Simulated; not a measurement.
# I5GeCs2F, PBE: a self-consistent calculation at fixed positions

Program: an electronic-structure code (development build), plane waves with its own PAW datasets. The cell is a crystal's, with a point defect. It was generated, and needn't be a real material.

## Input

Lengths are in Å, energies in eV and positions fractional. Keys for the starting density, mixing and convergence are left out.

```yaml
crystal:
  lattice:
    - [0.036489, 5.644104, 5.588451]
    - [5.699709, -0.003711, 5.628651]
    - [5.648546, 5.63314, 0.047453]
  atoms:
    - { symbol: I, position: [0.788917, 0.243404, 0.246482] }
    - { symbol: Ge, position: [0.273244, 0.73786, 0.258995] }
    - { symbol: I, position: [0.253503, 0.777107, 0.718709] }
    - { symbol: I, position: [0.766274, 0.280059, 0.716259] }
    - { symbol: I, position: [0.27619, 0.243774, 0.729462] }
    - { symbol: I, position: [0.803197, 0.711177, 0.282283] }
    - { symbol: Cs, position: [0.232478, 0.277616, 0.218974] }
    - { symbol: Cs, position: [0.747787, 0.736631, 0.747866] }
    - { symbol: F, position: [0.013382, 0.071058, 0.9566] }
kpoints:
  mp_grid: { grid: [3, 3, 3], shift: [0.5, 0.0, 0.5] }
magnetization:
  spin_polarized: false
scf:
  occupations: { method: fermi_dirac }
  lower_state_search: "off"
hamiltonian:
  pseudopotentials: { kind: paw }
  xc: pbe
basis:
  ecutwfc: 420
```

## Result

- Free energy: -54010.0947 eV per cell, -6001.1216 eV per atom (its zero depends on the PAW datasets)
- Energy extrapolated to zero smearing: -54009.9303 eV per cell
- Valence electrons: 124
- k-points at the start of the run: 14
- Spin: not polarised

Electrons near each atom are the smooth valence density's integral over a sphere (radii in Å: I 1.40, Ge 1.40, Cs 1.40, F 0.96). The spheres may overlap, only waves up to 11 Å⁻¹ are summed, and the values aren't ionic charges.

| Atom | Electrons |
|---|---|
| I 1 | 14.98 |
| Ge 2 | 12.16 |
| I 3 | 15.02 |
| I 4 | 14.97 |
| I 5 | 14.94 |
| I 6 | 15.02 |
| Cs 7 | 6.70 |
| Cs 8 | 6.69 |
| F 9 | 6.56 |

Long-wave Fourier components of the smooth valence density, as its integral over the cell times exp(-iG·r), in electrons:

| h k l | d, Å | Re | Im |
|---|---|---|---|
| 0 1 0 | 6.534 | 0.62 | -5.71 |
| 1 1 1 | 6.528 | 7.58 | 0.61 |
| 1 0 0 | 6.472 | 12.8 | 1.01 |
| 0 0 1 | 6.455 | -3.79 | 4.05 |
| 0 1 1 | 5.655 | 20.1 | 0.37 |
| 1 0 1 | 5.641 | 23.1 | -8.56 |
| 1 1 0 | 5.584 | 18.6 | -11.0 |
| 1 2 1 | 4.005 | -12.6 | -3.17 |
| 1 -1 0 | 3.999 | -9.83 | -3.18 |
| 1 1 2 | 3.989 | -9.17 | -2.33 |
| 2 1 1 | 3.971 | -6.32 | 8.78 |
| 0 1 -1 | 3.966 | -8.18 | -10.4 |
| 1 0 -1 | 3.943 | -10.6 | 3.90 |
| 0 2 1 | 3.422 | -0.49 | -4.29 |

This state isn't known to be the ground state.
